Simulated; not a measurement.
# NiO2H2, r2SCAN: a self-consistent calculation at fixed positions

Program: an electronic-structure code (development build), plane waves with its own PAW datasets. The cell matches entry 1548811 of the Crystallography Open Database, at 0.972 times its volume per atom.

## Input

Lengths are in Å, energies in eV and positions fractional. Keys for the starting density, mixing and convergence are left out.

```yaml
crystal:
  lattice:
    - [3.097657, 0.0, 0.0]
    - [-1.548828, 2.682651, 0.0]
    - [0.0, 0.0, 4.56307]
  atoms:
    - { symbol: Ni, position: [0.0, 0.0, 0.0] }
    - { symbol: O, position: [0.3333, 0.6667, 0.2153] }
    - { symbol: O, position: [0.6667, 0.3333, 0.7847] }
    - { symbol: H, position: [0.3333, 0.6667, 0.4537] }
    - { symbol: H, position: [0.6667, 0.3333, 0.5463] }
kpoints:
  mp_grid: { grid: [7, 7, 4], shift: [0.0, 0.0, 0.5] }
magnetization:
  spin_polarized: false
scf:
  occupations: { method: gaussian, width: 0.021 }
  lower_state_search: "off"
hamiltonian:
  pseudopotentials: { kind: paw }
  xc: r2scan
basis:
  ecutwfc: 500
```

## Result

- Free energy: -7012.5003 eV per cell, -1402.5001 eV per atom (its zero depends on the PAW datasets)
- Energy extrapolated to zero smearing: -7012.4997 eV per cell
- Valence electrons: 32
- k-points at the start of the run: 56
- Spin: not polarised

Electrons near each atom are the smooth valence density's integral over a sphere (radii in Å: Ni 1.38, O 0.95, H 0.66). The spheres may overlap, only waves up to 11 Å⁻¹ are summed, and the values aren't ionic charges.

| Atom | Electrons |
|---|---|
| Ni 1 | 17.87 |
| O 2 | 5.77 |
| O 3 | 5.77 |
| H 4 | 0.81 |
| H 5 | 0.81 |

Long-wave Fourier components of the smooth valence density, as its integral over the cell times exp(-iG·r), in electrons:

| h k l | d, Å | Re | Im |
|---|---|---|---|
| 0 0 1 | 4.563 | 16.6 | 0.00 |
| 0 1 0 | 2.683 | 8.27 | 0.00 |
| 1 0 0 | 2.683 | 8.27 | 0.00 |
| 1 -1 0 | 2.683 | 8.26 | 0.00 |
| 0 1 1 | 2.313 | 17.6 | 0.00 |
| 0 1 -1 | 2.313 | 5.04 | 0.00 |
| 1 0 1 | 2.313 | 5.04 | 0.00 |
| 1 0 -1 | 2.313 | 17.6 | 0.00 |
| 1 -1 1 | 2.313 | 17.6 | 0.00 |
| 1 -1 -1 | 2.313 | 5.05 | 0.00 |
| 0 0 2 | 2.281 | 5.70 | 0.00 |
| 0 1 2 | 1.738 | 12.7 | 0.00 |
| 0 1 -2 | 1.738 | 9.81 | 0.00 |
| 1 0 2 | 1.738 | 9.81 | 0.00 |

This state isn't known to be the ground state.
